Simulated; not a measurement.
# Mg4F8Rh2Au2, PBE: a self-consistent calculation at fixed positions

Program: an electronic-structure code (development build), plane waves with its own PAW datasets. The cell is a stack of two films. It was generated, and needn't be a real material.

## Input

Lengths are in Å, energies in eV and positions fractional. Keys for the starting density, mixing and convergence are left out.

```yaml
crystal:
  lattice:
    - [5.463836, 0.021258, -0.056654]
    - [-0.021952, -5.698049, 0.011502]
    - [-0.091837, -0.018057, 8.844479]
  atoms:
    - { symbol: Mg, position: [0.883272, 0.367738, 0.089579] }
    - { symbol: Mg, position: [0.894364, 0.890644, 0.279292] }
    - { symbol: Mg, position: [0.410233, 0.739724, 0.100363] }
    - { symbol: Mg, position: [0.402466, 0.22272, 0.292429] }
    - { symbol: F, position: [0.643299, 0.105923, 0.917081] }
    - { symbol: F, position: [0.804778, 0.617142, 0.905083] }
    - { symbol: F, position: [0.27659, 0.762446, 0.91072] }
    - { symbol: F, position: [0.13893, 0.266725, 0.895483] }
    - { symbol: F, position: [0.649039, 0.742883, 0.644412] }
    - { symbol: F, position: [0.806061, 0.246098, 0.629533] }
    - { symbol: F, position: [0.320513, 0.11443, 0.624873] }
    - { symbol: F, position: [0.137116, 0.632859, 0.639583] }
    - { symbol: Rh, position: [0.462077, 0.427143, 0.770031] }
    - { symbol: Rh, position: [0.972169, 0.927496, 0.760425] }
    - { symbol: Au, position: [0.971055, 0.425681, 0.475095] }
    - { symbol: Au, position: [0.47627, 0.94871, 0.470501] }
kpoints:
  mp_grid: { grid: [4, 3, 2], shift: [0.5, 0.0, 0.5] }
magnetization:
  spin_polarized: false
scf:
  occupations: { method: fermi_dirac }
  lower_state_search: "off"
hamiltonian:
  pseudopotentials: { kind: paw }
  xc: pbe
basis:
  ecutwfc: 420
```

## Result

- Free energy: -53255.8765 eV per cell, -3328.4923 eV per atom (its zero depends on the PAW datasets)
- Energy extrapolated to zero smearing: -53255.6178 eV per cell
- Valence electrons: 168
- k-points at the start of the run: 12
- Spin: not polarised

Electrons near each atom are the smooth valence density's integral over a sphere (radii in Å: Mg 1.40, F 0.96, Rh 1.40, Au 1.40). The spheres may overlap, only waves up to 11 Å⁻¹ are summed, and the values aren't ionic charges.

| Atom | Electrons |
|---|---|
| Mg 1 | 8.70 |
| Mg 2 | 8.71 |
| Mg 3 | 9.13 |
| Mg 4 | 9.12 |
| F 5 | 6.59 |
| F 6 | 6.63 |
| F 7 | 6.70 |
| F 8 | 6.62 |
| F 9 | 6.65 |
| F 10 | 6.70 |
| F 11 | 6.73 |
| F 12 | 6.66 |
| Rh 13 | 15.52 |
| Rh 14 | 15.56 |
| Au 15 | 17.88 |
| Au 16 | 18.11 |

Long-wave Fourier components of the smooth valence density, as its integral over the cell times exp(-iG·r), in electrons:

| h k l | d, Å | Re | Im |
|---|---|---|---|
| 0 0 1 | 8.843 | -16.1 | 32.4 |
| 0 1 0 | 5.698 | 3.27 | -2.15 |
| 1 0 0 | 5.463 | -0.03 | 1.52 |
| 0 1 1 | 4.798 | -10.8 | 0.08 |
| 0 1 -1 | 4.781 | -6.17 | 10.5 |
| 1 0 -1 | 4.691 | -1.32 | -2.07 |
| 1 0 1 | 4.605 | 1.61 | 3.41 |
| 0 0 2 | 4.421 | 0.03 | 6.11 |
| 1 -1 0 | 3.958 | -14.0 | 1.20 |
| 1 1 0 | 3.928 | -11.7 | -4.24 |
| 1 -1 -1 | 3.637 | 11.3 | -15.6 |
| 1 1 -1 | 3.606 | 37.4 | -16.3 |
| 1 -1 1 | 3.589 | 18.6 | 19.8 |
| 1 1 1 | 3.574 | 18.1 | 19.8 |

This state isn't known to be the ground state.
